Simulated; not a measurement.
# Pr2Cu6B4, PBE: a self-consistent calculation at fixed positions

Program: an electronic-structure code (development build), plane waves with its own PAW datasets. The cell is a known structure type with other elements put in, at an estimated volume. It was generated, and needn't be a real material.

## Input

Lengths are in Å, energies in eV and positions fractional. Keys for the starting density, mixing and convergence are left out.

```yaml
crystal:
  lattice:
    - [0.0, 9.55225424, 0.0]
    - [-2.7574984, 4.77612712, 3.13531551]
    - [2.7574984, 4.77612712, 3.13531551]
  atoms:
    - { symbol: Pr, position: [0.0, 0.0, 0.0] }
    - { symbol: Pr, position: [0.5, 0.5, 0.5] }
    - { symbol: Cu, position: [0.25, 0.25, 0.25] }
    - { symbol: Cu, position: [0.75, 0.75, 0.75] }
    - { symbol: Cu, position: [0.0, 0.0, 0.5] }
    - { symbol: Cu, position: [0.5, 0.5, 0.0] }
    - { symbol: Cu, position: [0.0, 0.5, 0.0] }
    - { symbol: Cu, position: [0.5, 0.0, 0.5] }
    - { symbol: B, position: [0.333335, 5.0e-06, 0.999995] }
    - { symbol: B, position: [0.833335, 0.500005, 0.499995] }
    - { symbol: B, position: [0.166665, 0.499995, 0.500005] }
    - { symbol: B, position: [0.666665, 0.999995, 5.0e-06] }
kpoints:
  mp_grid: { grid: [4, 4, 4], shift: [0.0, 0.5, 0.5] }
magnetization:
  spin_polarized: true
scf:
  occupations: { method: fermi_dirac, width: 0.1018 }
hamiltonian:
  pseudopotentials: { kind: paw }
  xc: pbe
basis:
  ecutwfc: 420
```

## Result

- Free energy: -54242.2573 eV per cell, -4520.1881 eV per atom (its zero depends on the PAW datasets)
- Energy extrapolated to zero smearing: -54242.0060 eV per cell
- Valence electrons: 152
- k-points at the start of the run: 32 (the crystal's symmetry wasn't imposed)
- Spin: collinear
- Total spin moment of the cell: about 5.1 μB

Electrons near each atom are the smooth valence density's integral over a sphere (radii in Å: Pr 1.40, Cu 1.40, B 1.15). The spheres may overlap, only waves up to 11 Å⁻¹ are summed, and the values aren't ionic charges. The spin moments are the program's own, from other spheres that don't overlap.

| Atom | Electrons | Spin moment, μB |
|---|---|---|
| Pr 1 | 10.61 | 2.23 |
| Pr 2 | 10.61 | 2.23 |
| Cu 3 | 18.75 | 0.02 |
| Cu 4 | 18.75 | 0.02 |
| Cu 5 | 18.75 | 0.02 |
| Cu 6 | 18.75 | 0.02 |
| Cu 7 | 18.75 | 0.02 |
| Cu 8 | 18.75 | 0.02 |
| B 9 | 2.62 | 0.00 |
| B 10 | 2.62 | 0.00 |
| B 11 | 2.62 | 0.00 |
| B 12 | 2.62 | 0.00 |

Long-wave Fourier components of the smooth valence density, as its integral over the cell times exp(-iG·r), in electrons:

| h k l | d, Å | Re | Im |
|---|---|---|---|
| 1 1 0 | 4.776 | -20.2 | 0.00 |
| 1 0 1 | 4.776 | -20.2 | 0.00 |
| 2 1 1 | 4.776 | -20.2 | 0.00 |
| 0 1 1 | 3.135 | -71.3 | 0.00 |
| 0 1 -1 | 2.757 | -13.6 | 0.00 |
| 3 2 1 | 2.757 | -13.6 | 0.00 |
| 3 1 2 | 2.757 | -13.6 | 0.00 |
| 1 0 -1 | 2.621 | 34.1 | 0.00 |
| 1 1 2 | 2.621 | 34.1 | 0.00 |
| 1 2 1 | 2.621 | 34.1 | 0.00 |
| 1 -1 0 | 2.621 | 34.1 | 0.00 |
| 2 0 0 | 2.621 | 34.1 | 0.00 |
| 2 2 2 | 2.621 | 34.1 | 0.00 |
| 2 2 0 | 2.388 | 82.9 | 0.00 |

This state isn't known to be the ground state. An open f shell has many self-consistent states, and a run often ends in a higher one.
